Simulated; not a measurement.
# RbLiS, r2SCAN: a self-consistent calculation at fixed positions

Program: an electronic-structure code (development build), plane waves with its own PAW datasets. The cell is a crystal's, with a point defect. It was generated, and needn't be a real material.

## Input

Lengths are in Å, energies in eV and positions fractional. Keys for the starting density, mixing and convergence are left out.

```yaml
crystal:
  lattice:
    - [1.958783, 3.222745, 0.021858]
    - [-1.813168, 3.138675, 0.054593]
    - [-0.113086, -2.033435, 7.076573]
  atoms:
    - { symbol: Rb, position: [0.022863, 0.970764, 0.01447] }
    - { symbol: Li, position: [0.519047, 0.484407, 0.496244] }
    - { symbol: S, position: [0.760102, 0.78386, 0.303875] }
kpoints:
  mp_grid: { grid: [6, 6, 3], shift: [0.0, 0.0, 0.5] }
magnetization:
  spin_polarized: false
scf:
  occupations: { method: gaussian, width: 0.0737 }
  lower_state_search: "off"
hamiltonian:
  pseudopotentials: { kind: paw }
  xc: r2scan
basis:
  ecutwfc: 500
```

## Result

- Free energy: -4390.9472 eV per cell, -1463.6491 eV per atom (its zero depends on the PAW datasets)
- Energy extrapolated to zero smearing: -4390.9448 eV per cell
- Valence electrons: 18
- k-points at the start of the run: 56
- Spin: not polarised

Electrons near each atom are the smooth valence density's integral over a sphere (radii in Å: Rb 1.40, Li 1.40, S 1.32). The spheres may overlap, only waves up to 11 Å⁻¹ are summed, and the values aren't ionic charges.

| Atom | Electrons |
|---|---|
| Rb 1 | 7.54 |
| Li 2 | 2.58 |
| S 3 | 5.31 |

Long-wave Fourier components of the smooth valence density, as the integral over the cell of the density times exp(-iG·r), in electrons:

| h k l | d, Å | Re | Im |
|---|---|---|---|
| 0 0 1 | 7.100 | 3.04 | -6.05 |
| 0 0 2 | 3.550 | 4.26 | 1.47 |
| 1 0 0 | 3.267 | 2.93 | 2.67 |
| 1 0 -1 | 3.162 | 3.47 | -1.37 |
| 0 1 0 | 3.157 | 3.19 | 3.53 |
| 1 1 -1 | 3.131 | 2.73 | -2.26 |
| 1 1 0 | 3.066 | 3.43 | 0.95 |
| 0 1 -1 | 3.023 | 3.19 | 0.86 |
| 1 0 1 | 2.806 | 7.60 | -1.81 |
| 0 1 1 | 2.764 | 7.34 | -0.49 |
| 1 1 -2 | 2.699 | 7.19 | 1.35 |
| 1 0 -2 | 2.617 | 2.82 | -1.21 |
| 1 1 1 | 2.578 | 2.69 | 1.41 |
| 0 1 -2 | 2.514 | 2.08 | -0.58 |

This state isn't known to be the ground state.
